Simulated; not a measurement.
# Er2As4Pt2, a composed functional: a self-consistent calculation at fixed positions

Program: an electronic-structure code (development build), plane waves with its own PAW datasets. The cell is a known structure type with other elements put in, at an estimated volume. It was generated, and needn't be a real material.

## Input

Lengths are in Å, energies in eV and positions fractional. Keys for the starting density, mixing and convergence are left out.

```yaml
crystal:
  lattice:
    - [3.92817153, 0.0, 0.0]
    - [0.0, 3.92817153, 0.0]
    - [0.0, 0.0, 9.96220991]
  atoms:
    - { symbol: Er, position: [0.25, 0.25, 0.23673] }
    - { symbol: Er, position: [0.75, 0.75, 0.76327] }
    - { symbol: As, position: [0.75, 0.25, 0.0] }
    - { symbol: As, position: [0.25, 0.75, 0.0] }
    - { symbol: As, position: [0.75, 0.75, 0.33681] }
    - { symbol: As, position: [0.25, 0.25, 0.66319] }
    - { symbol: Pt, position: [0.75, 0.25, 0.5] }
    - { symbol: Pt, position: [0.25, 0.75, 0.5] }
kpoints:
  mp_grid: { grid: [5, 5, 2], shift: [0.0, 0.0, 0.5] }
magnetization:
  spin_polarized: false
scf:
  occupations: { method: fermi_dirac }
  lower_state_search: "off"
hamiltonian:
  pseudopotentials: { kind: paw }
  xc: { exchange: b88, correlation: pbe }
basis:
  ecutwfc: 420
```

## Result

- Free energy: -68837.0949 eV per cell, -8604.6369 eV per atom (its zero depends on the PAW datasets)
- Energy extrapolated to zero smearing: -68836.5782 eV per cell
- Valence electrons: 140
- k-points at the start of the run: 6
- Spin: not polarised

Electrons near each atom are the smooth valence density's integral over a sphere (radii in Å: Er 1.40, As 1.40, Pt 1.40). The spheres may overlap, only waves up to 11 Å⁻¹ are summed, and the values aren't ionic charges.

| Atom | Electrons |
|---|---|
| Er 1 | 20.06 |
| Er 2 | 20.06 |
| As 3 | 13.99 |
| As 4 | 13.99 |
| As 5 | 14.36 |
| As 6 | 14.36 |
| Pt 7 | 17.22 |
| Pt 8 | 17.22 |

Long-wave Fourier components of the smooth valence density, as its integral over the cell times exp(-iG·r), in electrons:

| h k l | d, Å | Re | Im |
|---|---|---|---|
| 0 0 1 | 9.962 | -16.9 | 0.00 |
| 0 0 2 | 4.981 | 6.90 | 0.00 |
| 0 1 1 | 3.654 | -13.2 | 0.00 |
| 0 1 -1 | 3.654 | 13.2 | 0.00 |
| 1 0 1 | 3.654 | -13.2 | 0.00 |
| 1 0 -1 | 3.654 | 13.2 | 0.00 |
| 0 0 3 | 3.321 | 11.3 | 0.00 |
| 0 1 2 | 3.084 | -23.0 | 0.00 |
| 0 1 -2 | 3.084 | 23.0 | 0.00 |
| 1 0 2 | 3.084 | -23.0 | 0.00 |
| 1 0 -2 | 3.084 | 23.0 | 0.00 |
| 1 1 0 | 2.778 | -7.41 | 0.00 |
| 1 -1 0 | 2.778 | 7.41 | 0.00 |
| 1 1 1 | 2.676 | 6.61 | 0.00 |

This state isn't known to be the ground state.
